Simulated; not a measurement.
# RbF6BiK2, PBE: a self-consistent calculation at fixed positions

Program: an electronic-structure code (development build), plane waves with its own PAW datasets. The cell is a known structure type with other elements put in, at an estimated volume. It was generated, and needn't be a real material.

## Input

Lengths are in Å, energies in eV and positions fractional. Keys for the starting density, mixing and convergence are left out.

```yaml
crystal:
  lattice:
    - [0.0, 4.663839, 4.663839]
    - [4.663839, 0.0, 4.663839]
    - [4.663839, 4.663839, 0.0]
  atoms:
    - { symbol: Rb, position: [0.5, 0.5, 0.5] }
    - { symbol: F, position: [0.77, 0.23, 0.23] }
    - { symbol: F, position: [0.23, 0.77, 0.23] }
    - { symbol: F, position: [0.23, 0.77, 0.77] }
    - { symbol: F, position: [0.77, 0.23, 0.77] }
    - { symbol: F, position: [0.23, 0.23, 0.77] }
    - { symbol: F, position: [0.77, 0.77, 0.23] }
    - { symbol: Bi, position: [0.0, 0.0, 0.0] }
    - { symbol: K, position: [0.25, 0.25, 0.25] }
    - { symbol: K, position: [0.75, 0.75, 0.75] }
kpoints:
  mp_grid: { grid: [4, 4, 4], shift: [0.0, 0.0, 0.0] }
magnetization:
  spin_polarized: false
scf:
  occupations: { method: fermi_dirac }
  lower_state_search: "off"
hamiltonian:
  pseudopotentials: { kind: paw }
  xc: pbe
basis:
  ecutwfc: 420
```

## Result

- Free energy: -23597.6718 eV per cell, -2359.7672 eV per atom (its zero depends on the PAW datasets)
- Energy extrapolated to zero smearing: -23597.6718 eV per cell
- Valence electrons: 84
- k-points at the start of the run: 8
- Spin: not polarised

Electrons near each atom are the smooth valence density's integral over a sphere (radii in Å: Rb 1.40, F 0.96, Bi 1.40, K 1.40). The spheres may overlap, only waves up to 11 Å⁻¹ are summed, and the values aren't ionic charges.

| Atom | Electrons |
|---|---|
| Rb 1 | 7.60 |
| F 2 | 6.72 |
| F 3 | 6.72 |
| F 4 | 6.72 |
| F 5 | 6.72 |
| F 6 | 6.72 |
| F 7 | 6.72 |
| Bi 8 | 12.98 |
| K 9 | 7.76 |
| K 10 | 7.76 |

Long-wave Fourier components of the smooth valence density, as its integral over the cell times exp(-iG·r), in electrons:

| h k l | d, Å | Re | Im |
|---|---|---|---|
| 0 0 1 | 5.385 | 9.82 | 0.00 |
| 0 1 0 | 5.385 | 9.82 | 0.00 |
| 1 0 0 | 5.385 | 9.82 | 0.00 |
| 1 1 1 | 5.385 | 9.82 | 0.00 |
| 0 1 1 | 4.664 | 17.3 | 0.00 |
| 1 0 1 | 4.664 | 17.3 | 0.00 |
| 1 1 0 | 4.664 | 17.3 | 0.00 |
| 0 1 -1 | 3.298 | 13.3 | 0.00 |
| 1 0 -1 | 3.298 | 13.3 | 0.00 |
| 1 1 2 | 3.298 | 13.3 | 0.00 |
| 1 2 1 | 3.298 | 13.3 | 0.00 |
| 1 -1 0 | 3.298 | 13.3 | 0.00 |
| 2 1 1 | 3.298 | 13.3 | 0.00 |
| 0 1 2 | 2.812 | 2.24 | 0.00 |

This state isn't known to be the ground state.
